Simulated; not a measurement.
# F8Ge2B4Cl, r2SCAN: a self-consistent calculation at fixed positions

Program: an electronic-structure code (development build), plane waves with its own PAW datasets. The cell is a crystal's, with a point defect. It was generated, and needn't be a real material.

## Input

Lengths are in Å, energies in eV and positions fractional. Keys for the starting density, mixing and convergence are left out.

```yaml
crystal:
  lattice:
    - [-3.152708, 5.059647, 0.017594]
    - [3.16042, 0.023876, 5.478617]
    - [3.152391, 5.059449, 0.026644]
  atoms:
    - { symbol: F, position: [0.289052, 0.092496, 0.181589] }
    - { symbol: F, position: [0.799205, 0.078658, 0.249553] }
    - { symbol: F, position: [0.239654, 0.419493, 0.797211] }
    - { symbol: F, position: [0.170085, 0.40684, 0.289075] }
    - { symbol: F, position: [0.707449, 0.919305, 0.825737] }
    - { symbol: F, position: [0.212522, 0.913092, 0.775572] }
    - { symbol: F, position: [0.728187, 0.580644, 0.231303] }
    - { symbol: F, position: [0.832167, 0.57436, 0.698811] }
    - { symbol: Ge, position: [0.125173, 0.2468, 0.131192] }
    - { symbol: Ge, position: [0.848237, 0.733416, 0.888693] }
    - { symbol: B, position: [0.453675, 0.251029, 0.435756] }
    - { symbol: B, position: [0.815078, 0.235903, 0.811716] }
    - { symbol: B, position: [0.559787, 0.764168, 0.552189] }
    - { symbol: B, position: [0.199946, 0.749574, 0.198203] }
    - { symbol: Cl, position: [0.595343, 0.895268, 0.136808] }
kpoints:
  mp_grid: { grid: [4, 4, 4], shift: [0.0, 0.0, 0.0] }
magnetization:
  spin_polarized: false
scf:
  occupations: { method: tetrahedron }
  lower_state_search: "off"
hamiltonian:
  pseudopotentials: { kind: paw }
  xc: r2scan
total_charge: -1
basis:
  ecutwfc: 500
```

## Result

- Free energy: -16750.2072 eV per cell, -1116.6805 eV per atom (its zero depends on the PAW datasets)
- Valence electrons: 104
- k-points at the start of the run: 36
- Spin: not polarised

Electrons near each atom are the smooth valence density's integral over a sphere (radii in Å: F 0.96, Ge 1.40, B 1.15, Cl 1.28). The spheres may overlap, only waves up to 11 Å⁻¹ are summed, and the values aren't ionic charges.

| Atom | Electrons |
|---|---|
| F 1 | 6.91 |
| F 2 | 6.96 |
| F 3 | 6.82 |
| F 4 | 6.90 |
| F 5 | 7.12 |
| F 6 | 6.73 |
| F 7 | 6.86 |
| F 8 | 6.80 |
| Ge 9 | 16.81 |
| Ge 10 | 15.52 |
| B 11 | 2.14 |
| B 12 | 2.37 |
| B 13 | 2.23 |
| B 14 | 2.25 |
| Cl 15 | 7.41 |

Long-wave Fourier components of the smooth valence density, as its integral over the cell times exp(-iG·r), in electrons:

| h k l | d, Å | Re | Im |
|---|---|---|---|
| 0 1 0 | 5.474 | 3.50 | 2.67 |
| 1 0 1 | 5.059 | -2.03 | 4.06 |
| 0 1 1 | 4.821 | -14.9 | -1.23 |
| 1 0 0 | 4.812 | 14.0 | 4.07 |
| 1 -1 0 | 4.804 | 19.9 | 6.45 |
| 0 0 1 | 4.794 | 23.1 | -5.56 |
| 1 1 1 | 3.732 | -24.3 | 1.74 |
| 1 -1 1 | 3.699 | 23.8 | 0.74 |
| 1 -1 -1 | 3.152 | -2.08 | 5.18 |
| 0 2 1 | 3.025 | -23.5 | 3.27 |
| 1 1 0 | 3.018 | -31.3 | -3.30 |
| 1 -2 0 | 3.012 | -25.5 | 5.00 |
| 0 1 -1 | 3.005 | 27.0 | 4.86 |
| 1 1 2 | 2.877 | -16.8 | 4.91 |

This state isn't known to be the ground state.
